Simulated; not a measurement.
# V2Y2O6, r2SCAN: a self-consistent calculation at fixed positions

Program: an electronic-structure code (development build), plane waves with its own PAW datasets. The cell is a known structure type with other elements put in, at an estimated volume. It was generated, and needn't be a real material.

## Input

Lengths are in Å, energies in eV and positions fractional. Keys for the starting density, mixing and convergence are left out.

```yaml
crystal:
  lattice:
    - [7.66186272, 0.0, 0.0]
    - [0.0, 3.83093136, 0.0]
    - [0.0, 0.0, 3.83093136]
  atoms:
    - { symbol: V, position: [0.25, 0.5, 0.5], spin: 2.0 }
    - { symbol: V, position: [0.75, 0.5, 0.5], spin: -2.0 }
    - { symbol: "Y", position: [0.0, 0.0, 0.0] }
    - { symbol: "Y", position: [0.5, 0.0, 0.0] }
    - { symbol: O, position: [0.25, 0.5, 0.0] }
    - { symbol: O, position: [0.75, 0.5, 0.0] }
    - { symbol: O, position: [0.0, 0.5, 0.5] }
    - { symbol: O, position: [0.5, 0.5, 0.5] }
    - { symbol: O, position: [0.25, 0.0, 0.5] }
    - { symbol: O, position: [0.75, 0.0, 0.5] }
kpoints:
  mp_grid: { grid: [3, 5, 5], shift: [0.5, 0.5, 0.5] }
magnetization:
  spin_polarized: true
scf:
  occupations: { method: gaussian, width: 0.0282 }
hamiltonian:
  pseudopotentials: { kind: paw }
  xc: r2scan
basis:
  ecutwfc: 500
```

## Result

- Free energy: -16979.6401 eV per cell, -1697.9640 eV per atom (its zero depends on the PAW datasets)
- Energy extrapolated to zero smearing: -16979.6392 eV per cell
- Valence electrons: 84
- k-points at the start of the run: 38 (the crystal's symmetry wasn't imposed)
- Spin: collinear
- Total spin moment of the cell: about 0.0 μB

Electrons near each atom are the smooth valence density's integral over a sphere (radii in Å: V 1.40, Y 1.40, O 0.95). The spheres may overlap, only waves up to 11 Å⁻¹ are summed, and the values aren't ionic charges. The spin moments are the program's own, from other spheres that don't overlap.

| Atom | Electrons | Spin moment, μB |
|---|---|---|
| V 1 | 13.71 | 1.32 |
| V 2 | 13.71 | -1.32 |
| Y 3 | 8.57 | 0.00 |
| Y 4 | 8.57 | 0.00 |
| O 5 | 5.79 | -0.01 |
| O 6 | 5.79 | 0.01 |
| O 7 | 5.80 | 0.00 |
| O 8 | 5.80 | 0.00 |
| O 9 | 5.79 | -0.01 |
| O 10 | 5.79 | 0.01 |

Long-wave Fourier components of the smooth valence density, as the integral over the cell of the density times exp(-iG·r), in electrons:

| h k l | d, Å | Re | Im |
|---|---|---|---|
| 0 0 1 | 3.831 | -16.4 | 0.00 |
| 0 1 0 | 3.831 | -16.4 | 0.00 |
| 2 0 0 | 3.831 | -16.4 | 0.00 |
| 0 1 1 | 2.709 | 16.1 | 0.00 |
| 0 1 -1 | 2.709 | 16.1 | 0.00 |
| 2 0 1 | 2.709 | 16.1 | 0.00 |
| 2 0 -1 | 2.709 | 16.1 | 0.00 |
| 2 1 0 | 2.709 | 16.1 | 0.00 |
| 2 -1 0 | 2.709 | 16.1 | 0.00 |
| 2 1 1 | 2.212 | 14.9 | 0.00 |
| 2 1 -1 | 2.212 | 14.9 | 0.00 |
| 2 -1 1 | 2.212 | 14.9 | 0.00 |
| 2 -1 -1 | 2.212 | 14.9 | 0.00 |
| 0 0 2 | 1.915 | 33.1 | 0.00 |

This state isn't known to be the ground state.
